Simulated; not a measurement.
# Sr4Cu4O8, PBE +U: a self-consistent calculation at fixed positions

Program: an electronic-structure code (development build), plane waves with its own PAW datasets. The cell matches entry 2002258 of the Crystallography Open Database, at 0.987 times its volume per atom.

## Input

Lengths are in Å, energies in eV and positions fractional. Keys for the starting density, mixing and convergence are left out.

```yaml
crystal:
  lattice:
    - [1.77494237, 8.12838966, -3.90437534]
    - [1.77494237, -8.12838966, 0.0]
    - [1.77494237, 8.12838966, 3.90437534]
  atoms:
    - { symbol: Sr, position: [0.0407, 0.6686, 0.2907] }
    - { symbol: Sr, position: [0.5407, 0.6686, 0.7907] }
    - { symbol: Sr, position: [0.4593, 0.3314, 0.2093] }
    - { symbol: Sr, position: [0.9593, 0.3314, 0.7093] }
    - { symbol: Cu, position: [0.4055, 0.939, 0.6555], spin: 1.0 }
    - { symbol: Cu, position: [0.9055, 0.939, 0.1555], spin: 1.0 }
    - { symbol: Cu, position: [0.0945, 0.061, 0.8445], spin: 1.0 }
    - { symbol: Cu, position: [0.5945, 0.061, 0.3445], spin: -1.0 }
    - { symbol: O, position: [0.3475, 0.055, 0.5975] }
    - { symbol: O, position: [0.8475, 0.055, 0.0975] }
    - { symbol: O, position: [0.1525, 0.945, 0.9025] }
    - { symbol: O, position: [0.6525, 0.945, 0.4025] }
    - { symbol: O, position: [0.464, 0.822, 0.714] }
    - { symbol: O, position: [0.964, 0.822, 0.214] }
    - { symbol: O, position: [0.036, 0.178, 0.786] }
    - { symbol: O, position: [0.536, 0.178, 0.286] }
kpoints:
  mp_grid: { grid: [4, 5, 4], shift: [0.5, 0.0, 0.5] }
magnetization:
  spin_polarized: true
scf:
  occupations: { method: fermi_dirac }
hamiltonian:
  pseudopotentials: { kind: paw }
  xc: pbe
  hubbard:
    projectors: all-electron-ortho-atomic
    sites: [{ species: Cu, l: d, u_eff: 1.24 }]
basis:
  ecutwfc: 420
```

## Result

- Free energy: -45223.5527 eV per cell, -2826.4720 eV per atom (its zero depends on the PAW datasets)
- Energy extrapolated to zero smearing: -45223.5404 eV per cell
- Valence electrons: 164
- k-points at the start of the run: 40 (the crystal's symmetry wasn't imposed)
- Spin: collinear
- Total spin moment of the cell: about 0.0 μB

Electrons near each atom are the smooth valence density's integral over a sphere (radii in Å: Sr 1.40, Cu 1.40, O 0.95). The spheres may overlap, only waves up to 11 Å⁻¹ are summed, and the values aren't ionic charges. The spin moments are the program's own, from other spheres that don't overlap.

| Atom | Electrons | Spin moment, μB |
|---|---|---|
| Sr 1 | 8.14 | 0.00 |
| Sr 2 | 8.14 | 0.00 |
| Sr 3 | 8.14 | 0.00 |
| Sr 4 | 8.14 | 0.00 |
| Cu 5 | 19.29 | -0.35 |
| Cu 6 | 19.29 | 0.35 |
| Cu 7 | 19.29 | 0.35 |
| Cu 8 | 19.29 | -0.35 |
| O 9 | 5.67 | -0.05 |
| O 10 | 5.67 | 0.05 |
| O 11 | 5.67 | 0.05 |
| O 12 | 5.67 | -0.05 |
| O 13 | 5.65 | -0.05 |
| O 14 | 5.65 | 0.05 |
| O 15 | 5.65 | 0.05 |
| O 16 | 5.65 | -0.05 |

Long-wave Fourier components of the smooth valence density, as its integral over the cell times exp(-iG·r), in electrons:

| h k l | d, Å | Re | Im |
|---|---|---|---|
| 1 -1 1 | 8.128 | 37.6 | 0.00 |
| 2 -2 2 | 4.064 | -10.2 | 0.00 |
| 0 1 -2 | 3.519 | -26.9 | 0.00 |
| 2 -1 0 | 3.519 | 26.9 | 0.00 |
| 1 0 1 | 3.468 | 73.0 | 0.00 |
| 0 1 0 | 3.468 | 73.0 | 0.00 |
| 2 -1 2 | 2.970 | 33.2 | 0.00 |
| 1 -2 1 | 2.970 | 33.2 | 0.00 |
| 1 -2 3 | 2.816 | -37.5 | 0.00 |
| 3 -2 1 | 2.816 | 37.5 | 0.00 |
| 3 -3 3 | 2.709 | -13.0 | 0.00 |
| 0 0 2 | 2.593 | -42.8 | 0.00 |
| 1 -1 -1 | 2.593 | 42.8 | 0.00 |
| 1 1 -1 | 2.593 | -42.8 | 0.00 |

This state isn't known to be the ground state.
